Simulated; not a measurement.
# BrMo, PBE: a self-consistent calculation at fixed positions

Program: an electronic-structure code (development build), plane waves with its own PAW datasets. The cell is a known structure type with other elements put in, then strained and with its atoms displaced. It was generated, and needn't be a real material.

## Input

Lengths are in Å, energies in eV and positions fractional. Keys for the starting density, mixing and convergence are left out.

```yaml
crystal:
  lattice:
    - [0.001322, 2.970104, 2.972243]
    - [2.970841, 0.002274, 2.971291]
    - [2.970326, 2.968639, 0.002788]
  atoms:
    - { symbol: Br, position: [0.997917, 0.017396, 0.989337] }
    - { symbol: Mo, position: [0.580476, 0.564813, 0.491858] }
kpoints:
  mp_grid: { grid: [5, 5, 5], shift: [0.5, 0.5, 0.5] }
magnetization:
  spin_polarized: false
scf:
  occupations: { method: fermi_dirac }
  lower_state_search: "off"
hamiltonian:
  pseudopotentials: { kind: paw }
  xc: pbe
basis:
  ecutwfc: 420
```

## Result

- Free energy: -7735.5577 eV per cell, -3867.7788 eV per atom (its zero depends on the PAW datasets)
- Energy extrapolated to zero smearing: -7735.4685 eV per cell
- Valence electrons: 21
- k-points at the start of the run: 63
- Spin: not polarised

Electrons near each atom are the smooth valence density's integral over a sphere (radii in Å: Br 1.40, Mo 1.40). The spheres may overlap, only waves up to 11 Å⁻¹ are summed, and the values aren't ionic charges.

| Atom | Electrons |
|---|---|
| Br 1 | 6.09 |
| Mo 2 | 12.26 |

Long-wave Fourier components of the smooth valence density, as its integral over the cell times exp(-iG·r), in electrons:

| h k l | d, Å | Re | Im |
|---|---|---|---|
| 1 1 1 | 3.431 | -2.12 | 6.58 |
| 1 0 0 | 3.429 | -4.14 | 4.34 |
| 0 1 0 | 3.428 | -4.57 | 3.12 |
| 0 0 1 | 3.427 | -5.28 | -0.21 |
| 1 1 0 | 2.970 | 7.32 | -6.31 |
| 0 1 1 | 2.970 | 9.81 | -2.77 |
| 1 0 1 | 2.968 | 9.51 | -3.14 |
| 2 1 1 | 2.101 | 1.92 | -4.80 |
| 1 2 1 | 2.101 | 2.39 | -4.80 |
| 1 1 2 | 2.100 | 4.32 | -3.50 |
| 1 0 -1 | 2.100 | 5.11 | -2.63 |
| 1 -1 0 | 2.099 | 5.81 | -0.36 |
| 0 1 -1 | 2.098 | 5.33 | -2.33 |
| 2 2 1 | 1.792 | 1.00 | 3.45 |

This state isn't known to be the ground state.
